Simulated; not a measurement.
# Ge2Tb2O2, PBE: a self-consistent calculation at fixed positions

Program: an electronic-structure code (development build), plane waves with its own PAW datasets. The cell is a known structure type with other elements put in, then strained and with its atoms displaced. It was generated, and needn't be a real material.

## Input

Lengths are in Å, energies in eV and positions fractional. Keys for the starting density, mixing and convergence are left out.

```yaml
crystal:
  lattice:
    - [3.679968, 0.083137, -0.087937]
    - [0.083137, 3.838983, 0.074726]
    - [-0.166233, 0.14126, 7.422584]
  atoms:
    - { symbol: Ge, position: [0.231343, 0.26499, 0.231784] }
    - { symbol: Ge, position: [0.756858, 0.762196, 0.791478] }
    - { symbol: Tb, position: [0.168767, 0.246337, 0.640363] }
    - { symbol: Tb, position: [0.746132, 0.757227, 0.33546] }
    - { symbol: O, position: [0.739071, 0.234864, 0.003161] }
    - { symbol: O, position: [0.260688, 0.7909, 0.015742] }
kpoints:
  mp_grid: { grid: [5, 5, 3], shift: [0.5, 0.5, 0.5] }
magnetization:
  spin_polarized: false
scf:
  occupations: { method: fermi_dirac }
  lower_state_search: "off"
hamiltonian:
  pseudopotentials: { kind: paw }
  xc: pbe
basis:
  ecutwfc: 420
```

## Result

- Free energy: -29598.5448 eV per cell, -4933.0908 eV per atom (its zero depends on the PAW datasets)
- Energy extrapolated to zero smearing: -29597.7983 eV per cell
- Valence electrons: 78
- k-points at the start of the run: 38
- Spin: not polarised

Electrons near each atom are the smooth valence density's integral over a sphere (radii in Å: Ge 1.40, Tb 1.40, O 0.95). The spheres may overlap, only waves up to 11 Å⁻¹ are summed, and the values aren't ionic charges.

| Atom | Electrons |
|---|---|
| Ge 1 | 12.89 |
| Ge 2 | 12.75 |
| Tb 3 | 17.03 |
| Tb 4 | 17.03 |
| O 5 | 5.37 |
| O 6 | 5.37 |

Long-wave Fourier components of the smooth valence density, as its integral over the cell times exp(-iG·r), in electrons:

| h k l | d, Å | Re | Im |
|---|---|---|---|
| 0 0 1 | 7.412 | -3.43 | -2.56 |
| 0 1 0 | 3.834 | 2.49 | -0.17 |
| 0 0 2 | 3.706 | -18.9 | 0.40 |
| 1 0 0 | 3.674 | 7.25 | 1.72 |
| 0 1 1 | 3.462 | 2.30 | 4.28 |
| 1 0 -1 | 3.356 | -3.15 | -2.30 |
| 0 1 -1 | 3.351 | 0.31 | 1.55 |
| 1 0 1 | 3.231 | -5.20 | 6.22 |
| 0 1 2 | 2.720 | -24.4 | -1.85 |
| 1 1 0 | 2.715 | -29.9 | -4.96 |
| 1 0 -2 | 2.674 | 22.5 | 2.93 |
| 0 1 -2 | 2.613 | 26.2 | -2.72 |
| 1 -1 0 | 2.594 | 28.7 | 7.01 |
| 1 1 -1 | 2.555 | 12.3 | 0.99 |

This state isn't known to be the ground state.
